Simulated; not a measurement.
# Br4Zn8N4S, r2SCAN: a self-consistent calculation at fixed positions

Program: an electronic-structure code (development build), plane waves with its own PAW datasets. The cell is a crystal's, with a point defect. It was generated, and needn't be a real material.

## Input

Lengths are in Å, energies in eV and positions fractional. Keys for the starting density, mixing and convergence are left out.

```yaml
crystal:
  lattice:
    - [6.235217, -0.060424, 0.027782]
    - [-0.074292, 7.973461, 0.049507]
    - [0.027211, 0.039437, 6.293271]
  atoms:
    - { symbol: Br, position: [0.414715, 0.385663, 0.381307] }
    - { symbol: Br, position: [0.58771, 0.62328, 0.875194] }
    - { symbol: Br, position: [0.08336, 0.888251, 0.872788] }
    - { symbol: Br, position: [0.914769, 0.121551, 0.370311] }
    - { symbol: Zn, position: [0.64421, 0.681462, 0.340056] }
    - { symbol: Zn, position: [0.370063, 0.315682, 0.851152] }
    - { symbol: Zn, position: [0.865558, 0.180032, 0.82842] }
    - { symbol: Zn, position: [0.133097, 0.82034, 0.351326] }
    - { symbol: Zn, position: [0.481136, 0.963913, 0.648051] }
    - { symbol: Zn, position: [0.519656, 0.03318, 0.150882] }
    - { symbol: Zn, position: [0.01136, 0.46086, 0.148239] }
    - { symbol: Zn, position: [0.969014, 0.52418, 0.652142] }
    - { symbol: "N", position: [0.441347, 0.876645, 0.36045] }
    - { symbol: "N", position: [0.573429, 0.130334, 0.87467] }
    - { symbol: "N", position: [0.066875, 0.369897, 0.868592] }
    - { symbol: "N", position: [0.933517, 0.632558, 0.375635] }
    - { symbol: S, position: [0.867527, 0.884983, 0.567351] }
kpoints:
  mp_grid: { grid: [3, 3, 3], shift: [0.5, 0.0, 0.0] }
magnetization:
  spin_polarized: false
scf:
  occupations: { method: cold, width: 0.1337 }
  lower_state_search: "off"
hamiltonian:
  pseudopotentials: { kind: paw }
  xc: r2scan
basis:
  ecutwfc: 500
```

## Result

- Free energy: -40223.6247 eV per cell, -2366.0956 eV per atom (its zero depends on the PAW datasets)
- Energy extrapolated to zero smearing: -40223.6286 eV per cell
- Valence electrons: 150
- k-points at the start of the run: 14
- Spin: not polarised

Electrons near each atom are the smooth valence density's integral over a sphere (radii in Å: Br 1.40, Zn 1.40, N 1.02, S 1.32). The spheres may overlap, only waves up to 11 Å⁻¹ are summed, and the values aren't ionic charges.

| Atom | Electrons |
|---|---|
| Br 1 | 6.07 |
| Br 2 | 6.07 |
| Br 3 | 6.17 |
| Br 4 | 6.19 |
| Zn 5 | 11.55 |
| Zn 6 | 11.39 |
| Zn 7 | 11.57 |
| Zn 8 | 11.76 |
| Zn 9 | 11.40 |
| Zn 10 | 11.64 |
| Zn 11 | 11.35 |
| Zn 12 | 11.47 |
| N 13 | 4.91 |
| N 14 | 4.91 |
| N 15 | 4.90 |
| N 16 | 4.93 |
| S 17 | 5.63 |

Long-wave Fourier components of the smooth valence density, as its integral over the cell times exp(-iG·r), in electrons:

| h k l | d, Å | Re | Im |
|---|---|---|---|
| 0 1 0 | 7.972 | 4.55 | 2.49 |
| 0 0 1 | 6.293 | -5.07 | 2.40 |
| 1 0 0 | 6.234 | 3.53 | 6.19 |
| 0 1 1 | 4.970 | 19.4 | -25.9 |
| 1 -1 0 | 4.957 | -21.8 | -0.17 |
| 0 1 -1 | 4.909 | -26.0 | -28.5 |
| 1 1 0 | 4.866 | -27.1 | 2.34 |
| 1 0 1 | 4.449 | -5.25 | -1.54 |
| 1 0 -1 | 4.409 | -2.16 | -4.99 |
| 0 2 0 | 3.986 | 11.2 | 5.52 |
| 1 -1 -1 | 3.895 | 2.93 | 6.49 |
| 1 -1 1 | 3.893 | -8.79 | 8.55 |
| 1 1 1 | 3.877 | -6.74 | 6.09 |
| 1 1 -1 | 3.822 | 5.20 | 3.28 |

This state isn't known to be the ground state.
